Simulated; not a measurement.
# OH2, PBE: a self-consistent calculation at fixed positions

Program: an electronic-structure code (development build), plane waves with its own PAW datasets. The system is an isolated atom, molecule or cluster in a periodic box.

## Input

Lengths are in Å, energies in eV and positions fractional. Keys for the starting density, mixing and convergence are left out.

```yaml
crystal:
  lattice:
    - [9.364543, 0.0, 0.0]
    - [0.0, 8.946286, 0.0]
    - [0.0, 0.0, 9.151155]
  atoms:
    - { symbol: O, position: [0.505023538, 0.458787187, 0.531828167] }
    - { symbol: H, position: [0.561704027, 0.489169343, 0.448516201] }
    - { symbol: H, position: [0.438295973, 0.541212813, 0.551483799] }
kpoints:
  mp_grid: { grid: [1, 1, 1], shift: [0.0, 0.0, 0.0] }
magnetization:
  spin_polarized: false
scf:
  occupations: { method: fermi_dirac, width: 0.0258 }
  lower_state_search: "off"
hamiltonian:
  pseudopotentials: { kind: paw }
  xc: pbe
basis:
  ecutwfc: 420
```

## Result

- Free energy: -599.2171 eV per cell, -199.7390 eV per atom (its zero depends on the PAW datasets)
- Energy extrapolated to zero smearing: -599.2171 eV per cell
- Valence electrons: 8
- k-points at the start of the run: 1
- Spin: not polarised

Electrons near each atom are the smooth valence density's integral over a sphere (radii in Å: O 0.95, H 0.66). The spheres may overlap, only waves up to 11 Å⁻¹ are summed, and the values aren't ionic charges.

| Atom | Electrons |
|---|---|
| O 1 | 5.94 |
| H 2 | 1.05 |
| H 3 | 1.01 |

Long-wave Fourier components of the smooth valence density, as its integral over the cell times exp(-iG·r), in electrons:

| h k l | d, Å | Re | Im |
|---|---|---|---|
| 1 0 0 | 9.364 | -7.58 | 0.20 |
| 0 0 1 | 9.151 | -7.47 | 1.26 |
| 0 1 0 | 8.946 | -7.41 | -1.50 |
| 1 0 1 | 6.545 | 7.15 | -1.39 |
| 1 0 -1 | 6.545 | 7.03 | 1.03 |
| 1 1 0 | 6.469 | 7.12 | 1.25 |
| 1 -1 0 | 6.469 | 6.93 | -1.64 |
| 0 1 1 | 6.397 | 7.17 | 0.25 |
| 0 1 -1 | 6.397 | 6.68 | 2.57 |
| 1 1 1 | 5.282 | -6.96 | -0.04 |
| 1 1 -1 | 5.282 | -6.36 | -2.32 |
| 1 -1 1 | 5.282 | -6.31 | 2.63 |
| 1 -1 -1 | 5.282 | -6.66 | 0.45 |
| 2 0 0 | 4.682 | 6.49 | -0.35 |

This state isn't known to be the ground state.
